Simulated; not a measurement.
# Cr2N2, PBE +U: a self-consistent calculation at fixed positions

Program: an electronic-structure code (development build), plane waves with its own PAW datasets. The cell is a known structure type with other elements put in, at an estimated volume. It was generated, and needn't be a real material.

## Input

Lengths are in Å, energies in eV and positions fractional. Keys for the starting density, mixing and convergence are left out.

```yaml
crystal:
  lattice:
    - [4.13038899, 2.0651945, 2.0651945]
    - [2.0651945, 4.13038899, 2.0651945]
    - [2.0651945, 2.0651945, 4.13038899]
  atoms:
    - { symbol: Cr, position: [0.0, 0.0, 0.0], spin: 3.0 }
    - { symbol: Cr, position: [0.5, 0.5, 0.5], spin: -3.0 }
    - { symbol: "N", position: [0.25, 0.25, 0.25] }
    - { symbol: "N", position: [0.75, 0.75, 0.75] }
kpoints:
  mp_grid: { grid: [7, 7, 7], shift: [0.0, 0.0, 0.0] }
magnetization:
  spin_polarized: true
scf:
  occupations: { method: fermi_dirac }
hamiltonian:
  pseudopotentials: { kind: paw }
  xc: pbe
  hubbard:
    projectors: all-electron-ortho-atomic
    sites: [{ species: Cr, l: d, u_eff: 2.73 }]
basis:
  ecutwfc: 420
```

## Result

- Free energy: -7521.5508 eV per cell, -1880.3877 eV per atom (its zero depends on the PAW datasets)
- Energy extrapolated to zero smearing: -7521.5496 eV per cell
- Valence electrons: 38
- k-points at the start of the run: 44
- Spin: collinear
- Total spin moment of the cell: about 0.0 μB

Electrons near each atom are the smooth valence density's integral over a sphere (radii in Å: Cr 1.40, N 1.02). The spheres may overlap, only waves up to 11 Å⁻¹ are summed, and the values aren't ionic charges. The spin moments are the program's own, from other spheres that don't overlap.

| Atom | Electrons | Spin moment, μB |
|---|---|---|
| Cr 1 | 14.07 | 2.43 |
| Cr 2 | 14.07 | -2.43 |
| N 3 | 5.08 | 0.00 |
| N 4 | 5.08 | 0.00 |

Long-wave Fourier components of the smooth valence density, as its integral over the cell times exp(-iG·r), in electrons:

| h k l | d, Å | Re | Im |
|---|---|---|---|
| 2 2 2 | 2.385 | 10.3 | 0.00 |
| 0 1 1 | 2.385 | 10.2 | 0.00 |
| 1 1 0 | 2.385 | 10.2 | 0.00 |
| 1 0 1 | 2.385 | 10.2 | 0.00 |
| 1 2 1 | 2.065 | 18.1 | 0.00 |
| 1 1 2 | 2.065 | 18.1 | 0.00 |
| 2 1 1 | 2.065 | 18.1 | 0.00 |
| 2 3 3 | 1.460 | 10.5 | 0.00 |
| 3 2 3 | 1.460 | 10.5 | 0.00 |
| 3 3 2 | 1.460 | 10.5 | 0.00 |
| 0 1 -1 | 1.460 | 10.5 | 0.00 |
| 1 0 -1 | 1.460 | 10.5 | 0.00 |
| 1 -1 0 | 1.460 | 10.5 | 0.00 |
| 3 3 4 | 1.245 | 5.17 | 0.00 |

This state isn't known to be the ground state.
